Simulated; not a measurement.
# LiBr6ErCs2, r2SCAN +U: a self-consistent calculation at fixed positions

Program: an electronic-structure code (development build), plane waves with its own PAW datasets. The cell is a known structure type with other elements put in, at an estimated volume. It was generated, and needn't be a real material.

## Input

Lengths are in Å, energies in eV and positions fractional. Keys for the starting density, mixing and convergence are left out.

```yaml
crystal:
  lattice:
    - [0.0, 5.52998362, 5.52998362]
    - [5.52998362, 0.0, 5.52998362]
    - [5.52998362, 5.52998362, 0.0]
  atoms:
    - { symbol: Li, position: [0.5, 0.5, 0.5] }
    - { symbol: Br, position: [0.7554, 0.2446, 0.2446] }
    - { symbol: Br, position: [0.2446, 0.7554, 0.2446] }
    - { symbol: Br, position: [0.2446, 0.7554, 0.7554] }
    - { symbol: Br, position: [0.7554, 0.2446, 0.7554] }
    - { symbol: Br, position: [0.2446, 0.2446, 0.7554] }
    - { symbol: Br, position: [0.7554, 0.7554, 0.2446] }
    - { symbol: Er, position: [0.0, 0.0, 0.0] }
    - { symbol: Cs, position: [0.25, 0.25, 0.25] }
    - { symbol: Cs, position: [0.75, 0.75, 0.75] }
kpoints:
  mp_grid: { grid: [3, 3, 3], shift: [0.0, 0.0, 0.0] }
magnetization:
  spin_polarized: true
scf:
  occupations: { method: fermi_dirac }
hamiltonian:
  pseudopotentials: { kind: paw }
  xc: r2scan
  hubbard:
    projectors: all-electron-ortho-atomic
    sites: [{ species: Er, l: f, u_eff: 4.4 }]
basis:
  ecutwfc: 500
```

## Result

- Free energy: -40454.2803 eV per cell, -4045.4280 eV per atom (its zero depends on the PAW datasets)
- Energy extrapolated to zero smearing: -40454.2803 eV per cell
- Valence electrons: 85
- k-points at the start of the run: 14 (the crystal's symmetry wasn't imposed)
- Spin: collinear
- Total spin moment of the cell: about 3.0 μB

Electrons near each atom are the smooth valence density's integral over a sphere (radii in Å: Li 1.40, Br 1.40, Er 1.40, Cs 1.40). The spheres may overlap, only waves up to 11 Å⁻¹ are summed, and the values aren't ionic charges. The spin moments are the program's own, from other spheres that don't overlap.

| Atom | Electrons | Spin moment, μB |
|---|---|---|
| Li 1 | 2.37 | 0.00 |
| Br 2 | 6.16 | 0.00 |
| Br 3 | 6.16 | 0.00 |
| Br 4 | 6.16 | 0.00 |
| Br 5 | 6.16 | 0.00 |
| Br 6 | 6.16 | 0.00 |
| Br 7 | 6.16 | 0.00 |
| Er 8 | 19.82 | 3.00 |
| Cs 9 | 6.67 | 0.00 |
| Cs 10 | 6.67 | 0.00 |

Eigenvalues of the Hubbard occupation matrices (spin up; spin down):

- Er 8 4f: 1.00 1.00 1.00 1.00 1.00 1.00 1.00; 0.00 0.01 0.01 1.00 1.00 1.00 1.00

Long-wave Fourier components of the smooth valence density, as its integral over the cell times exp(-iG·r), in electrons:

| h k l | d, Å | Re | Im |
|---|---|---|---|
| 0 0 1 | 6.386 | 18.1 | 0.00 |
| 0 1 0 | 6.386 | 18.1 | 0.00 |
| 1 0 0 | 6.386 | 18.1 | 0.00 |
| 1 1 1 | 6.386 | 18.1 | 0.00 |
| 0 1 1 | 5.530 | 19.6 | 0.00 |
| 1 0 1 | 5.530 | 19.6 | 0.00 |
| 1 1 0 | 5.530 | 19.6 | 0.00 |
| 0 1 -1 | 3.910 | 19.1 | 0.00 |
| 1 0 -1 | 3.910 | 19.1 | 0.00 |
| 1 1 2 | 3.910 | 19.1 | 0.00 |
| 1 -1 0 | 3.910 | 19.1 | 0.00 |
| 1 2 1 | 3.910 | 19.1 | 0.00 |
| 2 1 1 | 3.910 | 19.1 | 0.00 |
| 0 1 2 | 3.335 | 13.2 | 0.00 |

This state isn't known to be the ground state. An open f shell has many self-consistent states, and a run often ends in a higher one.
